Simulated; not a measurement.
# Ru3B2Ce, r2SCAN0: a self-consistent calculation at fixed positions

Program: an electronic-structure code (development build), plane waves with its own PAW datasets. The cell is strained, with displaced atoms. It was generated, and needn't be a real material.

## Input

Lengths are in Å, energies in eV and positions fractional. Keys for the starting density, mixing and convergence are left out.

```yaml
crystal:
  lattice:
    - [5.60533851, -0.00084418, -1.179e-05]
    - [-2.80340034, 4.85621234, -0.00678855]
    - [-6.38e-06, -0.00424572, 3.034233]
  atoms:
    - { symbol: Ru, position: [0.50138354, 0.02203344, 0.54477162] }
    - { symbol: Ru, position: [0.48816398, 0.49670733, 0.48652236] }
    - { symbol: Ru, position: [0.99189358, 0.4962399, 0.51747789] }
    - { symbol: B, position: [0.32688803, 0.67756051, 0.01157803] }
    - { symbol: B, position: [0.65227333, 0.30985169, 0.99941748] }
    - { symbol: Ce, position: [0.98537635, 0.00181935, 0.01200947] }
kpoints:
  mp_grid: { grid: [2, 2, 4], shift: [0, 0, 0] }
magnetization:
  spin_polarized: false
scf:
  occupations: { method: cold, width: 0.1623 }
hamiltonian:
  pseudopotentials: { kind: paw }
  xc: r2scan0
basis:
  ecutwfc: 500
```

## Result

The hybrid ran on the mesh above. Its free energy and density were then corrected to a 4×4×6 mesh, by adding the change that an r2SCAN run showed between the two meshes.

- Free energy: -24571.5781 eV per cell, -4095.2630 eV per atom (its zero depends on the PAW datasets)
- Valence electrons: 66
- k-points at the start of the run: 12
- Spin: not polarised

Electrons near each atom are the smooth valence density's integral over a sphere (radii in Å: Ru 1.40, B 1.15, Ce 1.40). The spheres may overlap, only waves up to 11 Å⁻¹ are summed, and the values aren't ionic charges.

| Atom | Electrons |
|---|---|
| Ru 1 | 15.64 |
| Ru 2 | 15.40 |
| Ru 3 | 15.45 |
| B 4 | 2.96 |
| B 5 | 3.22 |
| Ce 6 | 9.26 |

Long-wave Fourier components of the smooth valence density, as its integral over the cell times exp(-iG·r), in electrons:

| h k l | d, Å | Re | Im |
|---|---|---|---|
| 0 1 0 | 4.856 | -7.05 | -2.57 |
| 1 -1 0 | 4.855 | -7.61 | -0.59 |
| 1 0 0 | 4.854 | -7.45 | 0.40 |
| 0 0 1 | 3.034 | -21.5 | 2.55 |
| 1 -2 0 | 2.804 | -2.75 | -2.31 |
| 1 1 0 | 2.803 | -2.97 | 2.11 |
| 2 -1 0 | 2.803 | -3.09 | 0.17 |
| 0 1 -1 | 2.576 | 10.5 | -0.51 |
| 1 -1 1 | 2.575 | 10.3 | -3.03 |
| 1 0 -1 | 2.575 | 10.2 | 1.28 |
| 1 -1 -1 | 2.571 | 9.37 | 5.20 |
| 1 0 1 | 2.571 | 9.83 | -0.56 |
| 0 1 1 | 2.570 | 11.3 | 3.26 |
| 0 2 0 | 2.428 | 24.1 | -1.64 |

This state isn't known to be the ground state.
